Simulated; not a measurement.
# Ag7Zn7, a composed functional: a self-consistent calculation at fixed positions

Program: an electronic-structure code (development build), plane waves with its own PAW datasets. The cell is a slab in vacuum. It was generated, and needn't be a real material.

## Input

Lengths are in Å, energies in eV and positions fractional. Keys for the starting density, mixing and convergence are left out.

```yaml
crystal:
  lattice:
    - [3.117058, 0.0, 0.0]
    - [-0.114405, 3.071954, 0.0]
    - [0.0, 0.0, 35.107579]
  atoms:
    - { symbol: Ag, position: [0.927824, 0.002756, 0.020797] }
    - { symbol: Ag, position: [0.878953, 0.992853, 0.110003] }
    - { symbol: Ag, position: [0.838069, 0.022837, 0.20653] }
    - { symbol: Ag, position: [0.835782, 0.155432, 0.290561] }
    - { symbol: Ag, position: [0.772432, 0.121878, 0.385024] }
    - { symbol: Ag, position: [0.747651, 0.212205, 0.470861] }
    - { symbol: Ag, position: [0.612653, 0.287771, 0.56225] }
    - { symbol: Zn, position: [0.475796, 0.539326, 0.065477] }
    - { symbol: Zn, position: [0.423906, 0.573424, 0.160537] }
    - { symbol: Zn, position: [0.34388, 0.632136, 0.248104] }
    - { symbol: Zn, position: [0.275863, 0.596699, 0.334595] }
    - { symbol: Zn, position: [0.255362, 0.703834, 0.429653] }
    - { symbol: Zn, position: [0.136012, 0.762237, 0.51591] }
    - { symbol: Zn, position: [0.123402, 0.791742, 0.60688] }
kpoints:
  mp_grid: { grid: [6, 6, 1], shift: [0.5, 0.5, 0.0] }
magnetization:
  spin_polarized: false
scf:
  occupations: { method: gaussian, width: 0.1179 }
  lower_state_search: "off"
hamiltonian:
  pseudopotentials: { kind: paw }
  xc: { exchange: r2scan, correlation: pbe }
basis:
  ecutwfc: 500
```

## Result

- Free energy: -76498.7363 eV per cell, -5464.1955 eV per atom (its zero depends on the PAW datasets)
- Energy extrapolated to zero smearing: -76498.7260 eV per cell
- Valence electrons: 217
- k-points at the start of the run: 18
- Spin: not polarised

Electrons near each atom are the smooth valence density's integral over a sphere (radii in Å: Ag 1.40, Zn 1.40). The spheres may overlap, only waves up to 11 Å⁻¹ are summed, and the values aren't ionic charges.

| Atom | Electrons |
|---|---|
| Ag 1 | 18.03 |
| Ag 2 | 18.21 |
| Ag 3 | 18.32 |
| Ag 4 | 18.31 |
| Ag 5 | 18.18 |
| Ag 6 | 18.35 |
| Ag 7 | 18.21 |
| Zn 8 | 11.41 |
| Zn 9 | 11.31 |
| Zn 10 | 11.56 |
| Zn 11 | 11.33 |
| Zn 12 | 11.47 |
| Zn 13 | 11.40 |
| Zn 14 | 11.07 |

Long-wave Fourier components of the smooth valence density, as its integral over the cell times exp(-iG·r), in electrons:

| h k l | d, Å | Re | Im |
|---|---|---|---|
| 0 0 1 | 35.108 | -37.3 | -93.5 |
| 0 0 2 | 17.554 | 29.5 | -25.8 |
| 0 0 3 | 11.703 | -10.5 | -3.51 |
| 0 0 4 | 8.777 | 8.06 | -26.4 |
| 0 0 5 | 7.021 | 10.8 | -10.2 |
| 0 0 6 | 5.851 | -12.4 | -8.60 |
| 0 0 7 | 5.015 | 10.7 | -12.0 |
| 0 0 8 | 4.388 | 0.20 | 2.27 |
| 0 0 9 | 3.901 | 3.72 | -11.0 |
| 0 0 10 | 3.511 | 18.0 | -0.71 |
| 0 0 11 | 3.192 | 4.84 | -30.5 |
| 1 0 0 | 3.115 | 15.4 | 29.1 |
| 1 0 1 | 3.103 | 23.2 | -2.72 |
| 1 0 -1 | 3.103 | -12.4 | 7.46 |

This state isn't known to be the ground state.
